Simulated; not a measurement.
# In6PtCs2, r2SCAN: a self-consistent calculation at fixed positions

Program: an electronic-structure code (development build), plane waves with its own PAW datasets. The cell is a known structure type with other elements put in, at an estimated volume. It was generated, and needn't be a real material.

## Input

Lengths are in Å, energies in eV and positions fractional. Keys for the starting density, mixing and convergence are left out.

```yaml
crystal:
  lattice:
    - [0.0, 5.27651, 5.27651]
    - [5.27651, 0.0, 5.27651]
    - [5.27651, 5.27651, 0.0]
  atoms:
    - { symbol: In, position: [0.79, 0.21, 0.21] }
    - { symbol: In, position: [0.21, 0.79, 0.21] }
    - { symbol: In, position: [0.21, 0.79, 0.79] }
    - { symbol: In, position: [0.79, 0.21, 0.79] }
    - { symbol: In, position: [0.21, 0.21, 0.79] }
    - { symbol: In, position: [0.79, 0.79, 0.21] }
    - { symbol: Pt, position: [0.0, 0.0, 0.0] }
    - { symbol: Cs, position: [0.25, 0.25, 0.25] }
    - { symbol: Cs, position: [0.75, 0.75, 0.75] }
kpoints:
  mp_grid: { grid: [3, 3, 3], shift: [0.0, 0.0, 0.0] }
magnetization:
  spin_polarized: false
scf:
  occupations: { method: fermi_dirac }
  lower_state_search: "off"
hamiltonian:
  pseudopotentials: { kind: paw }
  xc: r2scan
basis:
  ecutwfc: 500
```

## Result

- Free energy: -57568.3812 eV per cell, -6396.4868 eV per atom (its zero depends on the PAW datasets)
- Energy extrapolated to zero smearing: -57568.2506 eV per cell
- Valence electrons: 114
- k-points at the start of the run: 4
- Spin: not polarised

Electrons near each atom are the smooth valence density's integral over a sphere (radii in Å: In 1.40, Pt 1.40, Cs 1.40). The spheres may overlap, only waves up to 11 Å⁻¹ are summed, and the values aren't ionic charges.

| Atom | Electrons |
|---|---|
| In 1 | 11.81 |
| In 2 | 11.81 |
| In 3 | 11.81 |
| In 4 | 11.81 |
| In 5 | 11.81 |
| In 6 | 11.81 |
| Pt 7 | 18.81 |
| Cs 8 | 6.73 |
| Cs 9 | 6.73 |

Long-wave Fourier components of the smooth valence density, as its integral over the cell times exp(-iG·r), in electrons:

| h k l | d, Å | Re | Im |
|---|---|---|---|
| 0 0 1 | 6.093 | 32.2 | 0.00 |
| 0 1 0 | 6.093 | 32.2 | 0.00 |
| 1 0 0 | 6.093 | 32.2 | 0.00 |
| 1 1 1 | 6.093 | 32.2 | 0.00 |
| 0 1 1 | 5.277 | 27.1 | 0.00 |
| 1 0 1 | 5.277 | 27.1 | 0.00 |
| 1 1 0 | 5.277 | 27.1 | 0.00 |
| 0 1 -1 | 3.731 | 8.18 | 0.00 |
| 1 0 -1 | 3.731 | 8.18 | 0.00 |
| 1 1 2 | 3.731 | 8.18 | 0.00 |
| 1 -1 0 | 3.731 | 8.18 | 0.00 |
| 1 2 1 | 3.731 | 8.18 | 0.00 |
| 2 1 1 | 3.731 | 8.18 | 0.00 |
| 0 1 2 | 3.182 | 8.67 | 0.00 |

This state isn't known to be the ground state.
